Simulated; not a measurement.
# HgAl2Ni4Pd2, r2SCAN +U: a self-consistent calculation at fixed positions

Program: an electronic-structure code (development build), plane waves with its own PAW datasets. The cell is a stack of two films. It was generated, and needn't be a real material.

## Input

Lengths are in Å, energies in eV and positions fractional. Keys for the starting density, mixing and convergence are left out.

```yaml
crystal:
  lattice:
    - [4.55254, 0.022547, -0.019725]
    - [2.295797, 4.012332, -0.041067]
    - [-0.036244, -0.066207, 8.282464]
  atoms:
    - { symbol: Hg, position: [0.681817, 0.480664, 0.20856] }
    - { symbol: Al, position: [0.020788, 0.72786, 0.324721] }
    - { symbol: Al, position: [0.384839, 0.131527, 0.08266] }
    - { symbol: Ni, position: [0.47325, 0.456598, 0.560877] }
    - { symbol: Ni, position: [0.587907, 0.599799, 0.802965] }
    - { symbol: Ni, position: [0.46299, 0.930752, 0.570641] }
    - { symbol: Ni, position: [0.962208, 0.389341, 0.575895] }
    - { symbol: Pd, position: [0.943103, 0.970625, 0.687064] }
    - { symbol: Pd, position: [0.280148, 0.281421, 0.833398] }
kpoints:
  mp_grid: { grid: [5, 5, 2], shift: [0.0, 0.5, 0.0] }
magnetization:
  spin_polarized: false
scf:
  occupations: { method: fermi_dirac, width: 0.0227 }
  lower_state_search: "off"
hamiltonian:
  pseudopotentials: { kind: paw }
  xc: r2scan
  hubbard:
    projectors: all-electron-ortho-atomic
    sites:
      - { species: Ni, l: d, u_eff: 2.95 }
      - { species: Pd, l: d, u_eff: 1.82 }
basis:
  ecutwfc: 500
```

## Result

- Free energy: -52250.8600 eV per cell, -5805.6511 eV per atom (its zero depends on the PAW datasets)
- Energy extrapolated to zero smearing: -52250.8522 eV per cell
- Valence electrons: 134
- k-points at the start of the run: 26
- Spin: not polarised

Electrons near each atom are the smooth valence density's integral over a sphere (radii in Å: Hg 1.40, Al 1.40, Ni 1.38, Pd 1.40). The spheres may overlap, only waves up to 11 Å⁻¹ are summed, and the values aren't ionic charges.

| Atom | Electrons |
|---|---|
| Hg 1 | 18.71 |
| Al 2 | 1.87 |
| Al 3 | 2.15 |
| Ni 4 | 18.25 |
| Ni 5 | 17.66 |
| Ni 6 | 18.08 |
| Ni 7 | 18.38 |
| Pd 8 | 17.60 |
| Pd 9 | 17.58 |

Eigenvalues of the Hubbard occupation matrices (for one spin):

- Ni 4 3d: 0.80 0.86 0.93 0.94 0.96
- Ni 5 3d: 0.83 0.88 0.91 0.94 0.95
- Ni 6 3d: 0.77 0.91 0.93 0.94 0.95
- Ni 7 3d: 0.81 0.87 0.93 0.94 0.95
- Pd 8 4d: 0.91 0.94 0.94 0.95 0.98
- Pd 9 4d: 0.92 0.95 0.95 0.97 0.97

Long-wave Fourier components of the smooth valence density, as its integral over the cell times exp(-iG·r), in electrons:

| h k l | d, Å | Re | Im |
|---|---|---|---|
| 0 0 1 | 8.281 | -33.6 | 47.1 |
| 0 0 2 | 4.141 | -12.8 | -31.1 |
| 0 1 0 | 4.000 | -28.4 | -11.2 |
| 1 1 0 | 3.973 | 4.34 | -28.4 |
| 1 0 0 | 3.940 | -23.5 | 9.49 |
| 0 1 -1 | 3.625 | -4.86 | -6.94 |
| 1 1 -1 | 3.604 | 0.04 | 10.6 |
| 0 1 1 | 3.580 | 0.63 | 7.68 |
| 1 1 1 | 3.561 | -3.17 | -0.58 |
| 1 0 1 | 3.558 | 13.7 | -2.95 |
| 1 0 -1 | 3.558 | -11.3 | 1.75 |
| 0 1 -2 | 2.900 | 4.84 | -2.38 |
| 1 1 -2 | 2.889 | -5.22 | 14.5 |
| 1 0 2 | 2.855 | 8.51 | -18.9 |

This state isn't known to be the ground state.
